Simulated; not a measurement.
# F6Cr2, a composed functional: a self-consistent calculation at fixed positions

Program: an electronic-structure code (development build), plane waves with its own PAW datasets. The cell is a known structure type with other elements put in, at an estimated volume. It was generated, and needn't be a real material.

## Input

Lengths are in Å, energies in eV and positions fractional. Keys for the starting density, mixing and convergence are left out.

```yaml
crystal:
  lattice:
    - [5.371819, 0.0, 0.0]
    - [-2.685909, 1.550708, 4.4955]
    - [-2.685909, -4.652133, 0.0]
  atoms:
    - { symbol: F, position: [0.0603, 0.75, 0.25] }
    - { symbol: F, position: [0.9397, 0.75, 0.6897] }
    - { symbol: F, position: [0.5, 0.75, 0.8103] }
    - { symbol: F, position: [0.9397, 0.25, 0.75] }
    - { symbol: F, position: [0.0603, 0.25, 0.3103] }
    - { symbol: F, position: [0.5, 0.25, 0.1897] }
    - { symbol: Cr, position: [0.0, 0.0, 0.0], spin: 3.0 }
    - { symbol: Cr, position: [0.0, 0.5, 0.5], spin: -3.0 }
kpoints:
  mp_grid: { grid: [5, 4, 4], shift: [0.5, 0.5, 0.0] }
magnetization:
  spin_polarized: true
scf:
  occupations: { method: fermi_dirac }
hamiltonian:
  pseudopotentials: { kind: paw }
  xc: { exchange: rpw86, correlation: lda }
basis:
  ecutwfc: 420
```

## Result

- Free energy: -11806.0281 eV per cell, -1475.7535 eV per atom (its zero depends on the PAW datasets)
- Energy extrapolated to zero smearing: -11806.0279 eV per cell
- Valence electrons: 70
- k-points at the start of the run: 40
- Spin: collinear
- Total spin moment of the cell: about 0.0 μB

Electrons near each atom are the smooth valence density's integral over a sphere (radii in Å: F 0.96, Cr 1.40). The spheres may overlap, only waves up to 11 Å⁻¹ are summed, and the values aren't ionic charges. The spin moments are the program's own, from other spheres that don't overlap.

| Atom | Electrons | Spin moment, μB |
|---|---|---|
| F 1 | 6.74 | 0.00 |
| F 2 | 6.74 | 0.00 |
| F 3 | 6.74 | 0.00 |
| F 4 | 6.74 | 0.00 |
| F 5 | 6.74 | 0.00 |
| F 6 | 6.74 | 0.00 |
| Cr 7 | 13.83 | 2.34 |
| Cr 8 | 13.83 | -2.34 |

Long-wave Fourier components of the smooth valence density, as its integral over the cell times exp(-iG·r), in electrons:

| h k l | d, Å | Re | Im |
|---|---|---|---|
| 0 1 -1 | 3.829 | 31.1 | 0.00 |
| 1 0 0 | 3.829 | 31.1 | 0.00 |
| 1 -1 -1 | 3.829 | 31.1 | 0.00 |
| 1 1 -1 | 2.730 | 8.32 | 0.00 |
| 0 1 1 | 2.730 | 8.32 | 0.00 |
| 1 -2 0 | 2.730 | 8.32 | 0.00 |
| 1 0 -2 | 2.686 | 5.43 | 0.00 |
| 2 -1 -1 | 2.686 | 5.43 | 0.00 |
| 1 -1 1 | 2.686 | 5.43 | 0.00 |
| 1 0 1 | 2.306 | -13.1 | 0.00 |
| 2 0 -1 | 2.306 | 13.1 | 0.00 |
| 1 1 -2 | 2.306 | -13.1 | 0.00 |
| 1 -2 1 | 2.306 | 13.1 | 0.00 |
| 1 -1 -2 | 2.306 | 13.1 | 0.00 |

This state isn't known to be the ground state.
